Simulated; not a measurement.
# Au2Sb4S8Cl2, r2SCAN: a self-consistent calculation at fixed positions

Program: an electronic-structure code (development build), plane waves with its own PAW datasets. The cell is a known structure type with other elements put in, at an estimated volume. It was generated, and needn't be a real material.

## Input

Lengths are in Å, energies in eV and positions fractional. Keys for the starting density, mixing and convergence are left out.

```yaml
crystal:
  lattice:
    - [0.0, 3.820381, 0.0]
    - [9.85692, -1.910191, 0.0]
    - [-4.553692, 1.910191, -10.079776]
  atoms:
    - { symbol: Au, position: [0.16236, 0.88522, 0.5605] }
    - { symbol: Au, position: [0.83764, 0.11478, 0.4395] }
    - { symbol: Sb, position: [0.45245, 0.68286, 0.77796] }
    - { symbol: Sb, position: [0.54755, 0.31714, 0.22204] }
    - { symbol: Sb, position: [0.79851, 0.69173, 0.09471] }
    - { symbol: Sb, position: [0.20149, 0.30827, 0.90529] }
    - { symbol: S, position: [0.18214, 0.49788, 0.1336] }
    - { symbol: S, position: [0.81786, 0.50212, 0.8664] }
    - { symbol: S, position: [0.40261, 0.82457, 0.01935] }
    - { symbol: S, position: [0.59739, 0.17543, 0.98065] }
    - { symbol: S, position: [0.03729, 0.85728, 0.7827] }
    - { symbol: S, position: [0.96271, 0.14272, 0.2173] }
    - { symbol: Cl, position: [0.60543, 0.68056, 0.4697] }
    - { symbol: Cl, position: [0.39457, 0.31944, 0.5303] }
    - { symbol: S, position: [0.28816, 0.92494, 0.34862] }
    - { symbol: S, position: [0.71184, 0.07506, 0.65138] }
kpoints:
  mp_grid: { grid: [5, 2, 2], shift: [0.5, 0.0, 0.5] }
magnetization:
  spin_polarized: false
scf:
  occupations: { method: fermi_dirac, width: 0.1219 }
  lower_state_search: "off"
hamiltonian:
  pseudopotentials: { kind: paw }
  xc: r2scan
basis:
  ecutwfc: 500
```

## Result

- Free energy: -61739.8637 eV per cell, -3858.7415 eV per atom (its zero depends on the PAW datasets)
- Energy extrapolated to zero smearing: -61739.6155 eV per cell
- Valence electrons: 160
- k-points at the start of the run: 10
- Spin: not polarised

Electrons near each atom are the smooth valence density's integral over a sphere (radii in Å: Au 1.40, Sb 1.40, S 1.32, Cl 1.28). The spheres may overlap, only waves up to 11 Å⁻¹ are summed, and the values aren't ionic charges.

| Atom | Electrons |
|---|---|
| Au 1 | 17.72 |
| Au 2 | 17.72 |
| Sb 3 | 12.96 |
| Sb 4 | 12.96 |
| Sb 5 | 12.94 |
| Sb 6 | 12.94 |
| S 7 | 5.34 |
| S 8 | 5.34 |
| S 9 | 5.34 |
| S 10 | 5.34 |
| S 11 | 5.28 |
| S 12 | 5.28 |
| Cl 13 | 6.16 |
| Cl 14 | 6.16 |
| S 15 | 5.16 |
| S 16 | 5.16 |

Long-wave Fourier components of the smooth valence density, as its integral over the cell times exp(-iG·r), in electrons:

| h k l | d, Å | Re | Im |
|---|---|---|---|
| 0 0 1 | 10.080 | -4.08 | 0.00 |
| 0 1 0 | 8.983 | 10.6 | 0.00 |
| 0 1 -1 | 8.723 | -16.2 | 0.00 |
| 0 1 1 | 5.650 | -50.8 | 0.00 |
| 0 1 -2 | 5.457 | -2.97 | 0.00 |
| 0 0 2 | 5.040 | 16.2 | 0.00 |
| 0 2 -1 | 4.925 | -10.5 | 0.00 |
| 0 2 0 | 4.491 | -28.1 | 0.00 |
| 0 2 -2 | 4.362 | -8.43 | 0.00 |
| 0 1 2 | 3.781 | 31.5 | 0.00 |
| 1 0 0 | 3.732 | -3.95 | 0.00 |
| 1 -1 1 | 3.732 | -3.95 | 0.00 |
| 0 1 -3 | 3.684 | -17.6 | 0.00 |
| 1 0 1 | 3.619 | 11.4 | 0.00 |

This state isn't known to be the ground state.
